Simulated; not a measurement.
# Ta3NRe, PBE: a self-consistent calculation at fixed positions

Program: an electronic-structure code (development build), plane waves with its own PAW datasets. The cell is a known structure type with other elements put in, at an estimated volume. It was generated, and needn't be a real material.

## Input

Lengths are in Å, energies in eV and positions fractional. Keys for the starting density, mixing and convergence are left out.

```yaml
crystal:
  lattice:
    - [4.079197, 0.0, 0.0]
    - [0.0, 4.079197, 0.0]
    - [0.0, 0.0, 4.079197]
  atoms:
    - { symbol: Ta, position: [0.5, 0.5, 0.0] }
    - { symbol: Ta, position: [0.0, 0.5, 0.5] }
    - { symbol: Ta, position: [0.5, 0.0, 0.5] }
    - { symbol: "N", position: [0.5, 0.5, 0.5] }
    - { symbol: Re, position: [0.0, 0.0, 0.0] }
kpoints:
  mp_grid: { grid: [5, 5, 5], shift: [0.0, 0.0, 0.0] }
magnetization:
  spin_polarized: false
scf:
  occupations: { method: fermi_dirac, width: 0.0204 }
  lower_state_search: "off"
hamiltonian:
  pseudopotentials: { kind: paw }
  xc: pbe
basis:
  ecutwfc: 420
```

## Result

- Free energy: -41049.7641 eV per cell, -8209.9528 eV per atom (its zero depends on the PAW datasets)
- Energy extrapolated to zero smearing: -41049.7610 eV per cell
- Valence electrons: 59
- k-points at the start of the run: 10
- Spin: not polarised

Electrons near each atom are the smooth valence density's integral over a sphere (radii in Å: Ta 1.40, N 1.02, Re 1.40). The spheres may overlap, only waves up to 11 Å⁻¹ are summed, and the values aren't ionic charges.

| Atom | Electrons |
|---|---|
| Ta 1 | 11.84 |
| Ta 2 | 11.84 |
| Ta 3 | 11.84 |
| N 4 | 5.51 |
| Re 5 | 13.81 |

Long-wave Fourier components of the smooth valence density, as its integral over the cell times exp(-iG·r), in electrons:

| h k l | d, Å | Re | Im |
|---|---|---|---|
| 0 0 1 | 4.079 | -2.06 | 0.00 |
| 0 1 0 | 4.079 | -2.06 | 0.00 |
| 1 0 0 | 4.079 | -2.06 | 0.00 |
| 0 1 1 | 2.884 | 4.84 | 0.00 |
| 0 1 -1 | 2.884 | 4.84 | 0.00 |
| 1 0 1 | 2.884 | 4.84 | 0.00 |
| 1 0 -1 | 2.884 | 4.84 | 0.00 |
| 1 1 0 | 2.884 | 4.84 | 0.00 |
| 1 -1 0 | 2.884 | 4.84 | 0.00 |
| 1 1 1 | 2.355 | 17.3 | 0.00 |
| 1 1 -1 | 2.355 | 17.3 | 0.00 |
| 1 -1 1 | 2.355 | 17.3 | 0.00 |
| 1 -1 -1 | 2.355 | 17.3 | 0.00 |
| 0 0 2 | 2.040 | 17.6 | 0.00 |

This state isn't known to be the ground state.
